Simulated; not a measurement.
# TmCl2, PBE +U with spin-orbit coupling: a self-consistent calculation at fixed positions

Program: an electronic-structure code (development build), plane waves with its own PAW datasets. The cell is a known structure type with other elements put in, at an estimated volume, with no exact symmetry. It was generated, and needn't be a real material.

## Input

Lengths are in Å, energies in eV and positions fractional. Keys for the starting density, mixing and convergence are left out.

```yaml
crystal:
  lattice:
    - [0.0, 3.31455281, 3.31455281]
    - [3.31455281, 0.0, 3.31455281]
    - [3.31455281, 3.31455281, 0.0]
  atoms:
    - { symbol: Tm, position: [0.008564836, 0.995578607, 0.003294841] }
    - { symbol: Cl, position: [0.234978283, 0.244204009, 0.252036344] }
    - { symbol: Cl, position: [0.751721585, 0.753616042, 0.739785251] }
kpoints:
  mp_grid: { grid: [5, 5, 5], shift: [0.0, 0.0, 0.0] }
magnetization:
  noncollinear: true
  spin_orbit: true
scf:
  occupations: { method: gaussian, width: 0.0725 }
hamiltonian:
  pseudopotentials: { kind: paw_fr }
  xc: pbe
  hubbard:
    projectors: all-electron-ortho-atomic
    sites: [{ species: Tm, l: f, u: 3.64, j: 0.45 }]
basis:
  ecutwfc: 420
```

## Result

- Free energy: -15091.1217 eV per cell, -5030.3739 eV per atom (its zero depends on the PAW datasets)
- Energy extrapolated to zero smearing: -15091.1015 eV per cell
- Valence electrons: 37
- k-points at the start of the run: 63
- Spin: spinor wavefunctions, with every site's spin moment under 0.01 μB

Electrons near each atom are the smooth valence density's integral over a sphere (radii in Å: Tm 1.40, Cl 1.28). The spheres may overlap, only waves up to 11 Å⁻¹ are summed, and the values aren't ionic charges.

| Atom | Electrons |
|---|---|
| Tm 1 | 20.87 |
| Cl 2 | 6.29 |
| Cl 3 | 6.29 |

Eigenvalues of the Hubbard occupation matrices (spin and orbital together):

- Tm 1 4f: 0.50 0.50 1.00 1.00 1.00 1.00 1.00 1.00 1.00 1.00 1.00 1.00 1.00 1.00

Long-wave Fourier components of the smooth valence density, as its integral over the cell times exp(-iG·r), in electrons:

| h k l | d, Å | Re | Im |
|---|---|---|---|
| 0 1 0 | 3.827 | 18.1 | 0.50 |
| 1 0 0 | 3.827 | 18.3 | -0.94 |
| 1 1 1 | 3.827 | 17.4 | -0.86 |
| 0 0 1 | 3.827 | 17.5 | -0.38 |
| 0 1 1 | 3.315 | 8.66 | -0.15 |
| 1 0 1 | 3.315 | 8.63 | -1.81 |
| 1 1 0 | 3.315 | 8.69 | -0.84 |
| 1 2 1 | 2.344 | 18.0 | 0.11 |
| 2 1 1 | 2.344 | 17.9 | -0.84 |
| 0 1 -1 | 2.344 | 18.0 | 0.57 |
| 1 0 -1 | 2.344 | 18.0 | -0.38 |
| 1 1 2 | 2.344 | 18.0 | -0.46 |
| 1 -1 0 | 2.344 | 18.0 | -0.95 |
| 0 1 2 | 1.999 | 11.9 | -0.15 |

A later search on this cell and these settings reached a state 394 meV per atom lower, so the state above isn't the ground state. An open f shell has many self-consistent states, and a run often ends in a higher one.
